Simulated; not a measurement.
# B2Ag3Lu, a composed functional: a self-consistent calculation at fixed positions

Program: an electronic-structure code (development build), plane waves with its own PAW datasets. The cell is a known structure type with other elements put in, at an estimated volume. It was generated, and needn't be a real material.

## Input

Lengths are in Å, energies in eV and positions fractional. Keys for the starting density, mixing and convergence are left out.

```yaml
crystal:
  lattice:
    - [5.846502, 0.0, 0.0]
    - [-2.923251, 5.063221, 0.0]
    - [0.0, 0.0, 3.283901]
  atoms:
    - { symbol: B, position: [0.3333, 0.6667, 0.0] }
    - { symbol: B, position: [0.6666, 0.3333, 0.0] }
    - { symbol: Ag, position: [0.5, 0.0, 0.5] }
    - { symbol: Ag, position: [0.5, 0.5, 0.5] }
    - { symbol: Ag, position: [0.0, 0.5, 0.5] }
    - { symbol: Lu, position: [0.0, 0.0, 0.0] }
kpoints:
  mp_grid: { grid: [4, 4, 6], shift: [0.0, 0.0, 0.5] }
magnetization:
  spin_polarized: false
scf:
  occupations: { method: fermi_dirac, width: 0.0689 }
  lower_state_search: "off"
hamiltonian:
  pseudopotentials: { kind: paw }
  xc:
    exchange: { pbe: { weight: 1.0, kappa: 0.686, mu: 0.1008 } }
    correlation: pbe
basis:
  ecutwfc: 420
```

## Result

- Free energy: -37343.5562 eV per cell, -6223.9260 eV per atom (its zero depends on the PAW datasets)
- Energy extrapolated to zero smearing: -37343.5218 eV per cell
- Valence electrons: 88
- k-points at the start of the run: 21
- Spin: not polarised

Electrons near each atom are the smooth valence density's integral over a sphere (radii in Å: B 1.15, Ag 1.40, Lu 1.40). The spheres may overlap, only waves up to 11 Å⁻¹ are summed, and the values aren't ionic charges.

| Atom | Electrons |
|---|---|
| B 1 | 2.50 |
| B 2 | 2.50 |
| Ag 3 | 18.24 |
| Ag 4 | 18.24 |
| Ag 5 | 18.24 |
| Lu 6 | 22.71 |

Long-wave Fourier components of the smooth valence density, as its integral over the cell times exp(-iG·r), in electrons:

| h k l | d, Å | Re | Im |
|---|---|---|---|
| 0 1 0 | 5.063 | 2.86 | 0.00 |
| 1 0 0 | 5.063 | 2.86 | 0.00 |
| 1 -1 0 | 5.063 | 2.86 | 0.00 |
| 0 0 1 | 3.284 | -19.2 | 0.00 |
| 1 1 0 | 2.923 | 6.92 | 0.00 |
| 1 -2 0 | 2.923 | 6.92 | 0.00 |
| 2 -1 0 | 2.923 | 6.92 | 0.00 |
| 0 1 1 | 2.755 | 26.8 | 0.00 |
| 0 1 -1 | 2.755 | 26.8 | 0.00 |
| 1 0 1 | 2.755 | 26.8 | 0.00 |
| 1 0 -1 | 2.755 | 26.8 | 0.00 |
| 1 -1 1 | 2.755 | 26.8 | 0.00 |
| 1 -1 -1 | 2.755 | 26.8 | 0.00 |
| 0 2 0 | 2.532 | 47.1 | 0.00 |

This state isn't known to be the ground state.
